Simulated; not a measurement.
# K4Sn4Sb4, r2SCAN: a self-consistent calculation at fixed positions

Program: an electronic-structure code (development build), plane waves with its own PAW datasets. The cell is strained, with displaced atoms. It was generated, and needn't be a real material.

## Input

Lengths are in Å, energies in eV and positions fractional. Keys for the starting density, mixing and convergence are left out.

```yaml
crystal:
  lattice:
    - [6.335441, 3.861636, 0.253284]
    - [-2.077688, 3.802529, 0.03118]
    - [0.335479, 0.302453, 12.59916]
  atoms:
    - { symbol: K, position: [0.220721, 0.49199, 0.705621] }
    - { symbol: K, position: [0.689173, 0.065399, 0.708605] }
    - { symbol: K, position: [0.33722, 0.007627, 0.206827] }
    - { symbol: K, position: [0.813929, 0.515305, 0.183774] }
    - { symbol: Sn, position: [0.02851, 0.964791, 0.017776] }
    - { symbol: Sn, position: [0.499772, 0.529614, 0.963694] }
    - { symbol: Sn, position: [0.005676, 0.995655, 0.486769] }
    - { symbol: Sn, position: [0.523097, 0.516611, 0.499473] }
    - { symbol: Sb, position: [0.172938, 0.470991, 0.382476] }
    - { symbol: Sb, position: [0.685635, 0.978448, 0.417567] }
    - { symbol: Sb, position: [0.372501, 0.966724, 0.909242] }
    - { symbol: Sb, position: [0.886992, 0.485791, 0.871101] }
kpoints:
  mp_grid: { grid: [3, 4, 2], shift: [0.0, 0.5, 0.0] }
magnetization:
  spin_polarized: false
scf:
  occupations: { method: fermi_dirac }
  lower_state_search: "off"
hamiltonian:
  pseudopotentials: { kind: paw }
  xc: r2scan
basis:
  ecutwfc: 500
```

## Result

- Free energy: -56320.6445 eV per cell, -4693.3870 eV per atom (its zero depends on the PAW datasets)
- Energy extrapolated to zero smearing: -56320.6059 eV per cell
- Valence electrons: 152
- k-points at the start of the run: 12
- Spin: not polarised

Electrons near each atom are the smooth valence density's integral over a sphere (radii in Å: K 1.40, Sn 1.40, Sb 1.40). The spheres may overlap, only waves up to 11 Å⁻¹ are summed, and the values aren't ionic charges.

| Atom | Electrons |
|---|---|
| K 1 | 7.87 |
| K 2 | 7.87 |
| K 3 | 7.86 |
| K 4 | 7.85 |
| Sn 5 | 12.20 |
| Sn 6 | 12.66 |
| Sn 7 | 12.38 |
| Sn 8 | 12.37 |
| Sb 9 | 13.20 |
| Sb 10 | 13.39 |
| Sb 11 | 13.61 |
| Sb 12 | 13.10 |

Long-wave Fourier components of the smooth valence density, as the integral over the cell of the density times exp(-iG·r), in electrons:

| h k l | d, Å | Re | Im |
|---|---|---|---|
| 0 0 1 | 12.576 | -0.32 | 2.21 |
| 1 0 0 | 7.398 | -0.74 | -1.27 |
| 1 0 1 | 6.577 | -3.16 | -10.7 |
| 0 0 2 | 6.288 | 34.8 | 36.6 |
| 1 0 -1 | 6.194 | 2.25 | -1.40 |
| 1 0 2 | 4.962 | -0.89 | -1.08 |
| 1 0 -2 | 4.637 | -4.67 | 2.92 |
| 0 1 0 | 4.328 | -0.67 | 3.79 |
| 0 0 3 | 4.192 | -7.41 | -3.57 |
| 0 1 1 | 4.108 | 1.18 | -0.15 |
| 0 1 -1 | 4.077 | -2.24 | 10.1 |
| 1 1 0 | 3.814 | 6.21 | -1.26 |
| 1 0 3 | 3.760 | 5.24 | -28.1 |
| 2 0 0 | 3.699 | 8.96 | 1.17 |

This state isn't known to be the ground state.
